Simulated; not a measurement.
# Cu2O4H4, PBE: a self-consistent calculation at fixed positions

Program: an electronic-structure code (development build), plane waves with its own PAW datasets. The cell is strained, with displaced atoms. It was generated, and needn't be a real material.

## Input

Lengths are in Å, energies in eV and positions fractional. Keys for the starting density, mixing and convergence are left out.

```yaml
crystal:
  lattice:
    - [3.013389, 0.007063, -0.00483]
    - [1.494001, -5.310025, 0.115036]
    - [0.008615, 0.116561, -5.267718]
  atoms:
    - { symbol: Cu, position: [0.194485, 0.632655, 0.746336] }
    - { symbol: Cu, position: [0.818272, 0.362304, 0.251456] }
    - { symbol: O, position: [0.551692, 0.883274, 0.744652] }
    - { symbol: O, position: [0.442923, 0.113079, 0.249755] }
    - { symbol: O, position: [0.788441, 0.403016, 0.796645] }
    - { symbol: O, position: [0.200128, 0.598148, 0.300734] }
    - { symbol: H, position: [0.506127, 0.993008, 0.593087] }
    - { symbol: H, position: [0.494231, 0.008068, 0.077748] }
    - { symbol: H, position: [0.907354, 0.204357, 0.804142] }
    - { symbol: H, position: [0.095425, 0.799439, 0.306953] }
kpoints:
  mp_grid: { grid: [6, 4, 4], shift: [0.5, 0.0, 0.5] }
magnetization:
  spin_polarized: false
scf:
  occupations: { method: fermi_dirac }
  lower_state_search: "off"
hamiltonian:
  pseudopotentials: { kind: paw }
  xc: pbe
basis:
  ecutwfc: 420
```

## Result

- Free energy: -15580.5225 eV per cell, -1558.0523 eV per atom (its zero depends on the PAW datasets)
- Energy extrapolated to zero smearing: -15580.4572 eV per cell
- Valence electrons: 66
- k-points at the start of the run: 48
- Spin: not polarised

Electrons near each atom are the smooth valence density's integral over a sphere (radii in Å: Cu 1.40, O 0.95, H 0.66). The spheres may overlap, only waves up to 11 Å⁻¹ are summed, and the values aren't ionic charges.

| Atom | Electrons |
|---|---|
| Cu 1 | 18.86 |
| Cu 2 | 18.83 |
| O 3 | 5.80 |
| O 4 | 5.76 |
| O 5 | 5.75 |
| O 6 | 5.74 |
| H 7 | 0.95 |
| H 8 | 0.88 |
| H 9 | 0.83 |
| H 10 | 0.82 |

Long-wave Fourier components of the smooth valence density, as its integral over the cell times exp(-iG·r), in electrons:

| h k l | d, Å | Re | Im |
|---|---|---|---|
| 0 1 0 | 5.310 | -21.4 | -0.24 |
| 0 0 1 | 5.264 | -0.83 | 0.10 |
| 0 1 -1 | 3.824 | 24.1 | -2.06 |
| 0 1 1 | 3.658 | -23.1 | -2.94 |
| 1 0 0 | 2.902 | 4.76 | -0.49 |
| 1 1 0 | 2.895 | 7.17 | -0.46 |
| 0 2 0 | 2.655 | 0.48 | -0.08 |
| 0 0 2 | 2.632 | -42.0 | 3.73 |
| 1 0 1 | 2.558 | 14.2 | 1.21 |
| 1 1 -1 | 2.547 | 13.4 | -3.34 |
| 1 1 1 | 2.527 | -13.5 | -1.62 |
| 1 0 -1 | 2.526 | -14.5 | 3.80 |
| 0 2 -1 | 2.414 | -11.7 | 1.21 |
| 0 1 -2 | 2.401 | 15.8 | 4.20 |

This state isn't known to be the ground state.
